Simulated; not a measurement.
# La2Co2ReC, revPBE: a self-consistent calculation at fixed positions

Program: an electronic-structure code (development build), plane waves with its own PAW datasets. The cell is a known structure type with other elements put in, at an estimated volume. It was generated, and needn't be a real material.

## Input

Lengths are in Å, energies in eV and positions fractional. Keys for the starting density, mixing and convergence are left out.

```yaml
crystal:
  lattice:
    - [-2.098213, 3.11567, 4.481027]
    - [4.196427, 0.0, 0.0]
    - [2.098213, 3.11567, -4.481027]
  atoms:
    - { symbol: La, position: [0.19023, 0.69023, 0.80977] }
    - { symbol: La, position: [0.80977, 0.30977, 0.19023] }
    - { symbol: Co, position: [0.292, 0.0, 0.292] }
    - { symbol: Co, position: [0.708, 0.0, 0.708] }
    - { symbol: Re, position: [0.5, 0.5, 0.5] }
    - { symbol: C, position: [0.0, 0.0, 0.0] }
kpoints:
  mp_grid: { grid: [4, 5, 4], shift: [0.5, 0.0, 0.5] }
magnetization:
  spin_polarized: false
scf:
  occupations: { method: fermi_dirac }
  lower_state_search: "off"
hamiltonian:
  pseudopotentials: { kind: paw }
  xc: revpbe
basis:
  ecutwfc: 420
```

## Result

- Free energy: -33902.7271 eV per cell, -5650.4545 eV per atom (its zero depends on the PAW datasets)
- Energy extrapolated to zero smearing: -33902.6295 eV per cell
- Valence electrons: 75
- k-points at the start of the run: 26
- Spin: not polarised

Electrons near each atom are the smooth valence density's integral over a sphere (radii in Å: La 1.40, Co 1.39, Re 1.40, C 1.06). The spheres may overlap, only waves up to 11 Å⁻¹ are summed, and the values aren't ionic charges.

| Atom | Electrons |
|---|---|
| La 1 | 8.24 |
| La 2 | 8.24 |
| Co 3 | 17.25 |
| Co 4 | 17.25 |
| Re 5 | 13.56 |
| C 6 | 3.91 |

Long-wave Fourier components of the smooth valence density, as its integral over the cell times exp(-iG·r), in electrons:

| h k l | d, Å | Re | Im |
|---|---|---|---|
| 0 0 1 | 5.116 | -11.1 | 0.00 |
| 1 0 0 | 5.116 | -11.1 | 0.00 |
| 1 0 -1 | 4.481 | 34.2 | 0.00 |
| 0 1 0 | 3.800 | 16.6 | 0.00 |
| 1 -1 -1 | 3.800 | 16.6 | 0.00 |
| 0 1 1 | 3.481 | -4.93 | 0.00 |
| 1 -1 0 | 3.481 | -4.93 | 0.00 |
| 1 0 1 | 3.116 | -2.62 | 0.00 |
| 0 1 -1 | 2.749 | 8.25 | 0.00 |
| 1 1 0 | 2.749 | 8.25 | 0.00 |
| 1 -1 -2 | 2.749 | 8.25 | 0.00 |
| 2 -1 -1 | 2.749 | 8.25 | 0.00 |
| 1 0 -2 | 2.694 | -17.1 | 0.00 |
| 2 0 -1 | 2.694 | -17.1 | 0.00 |

This state isn't known to be the ground state.
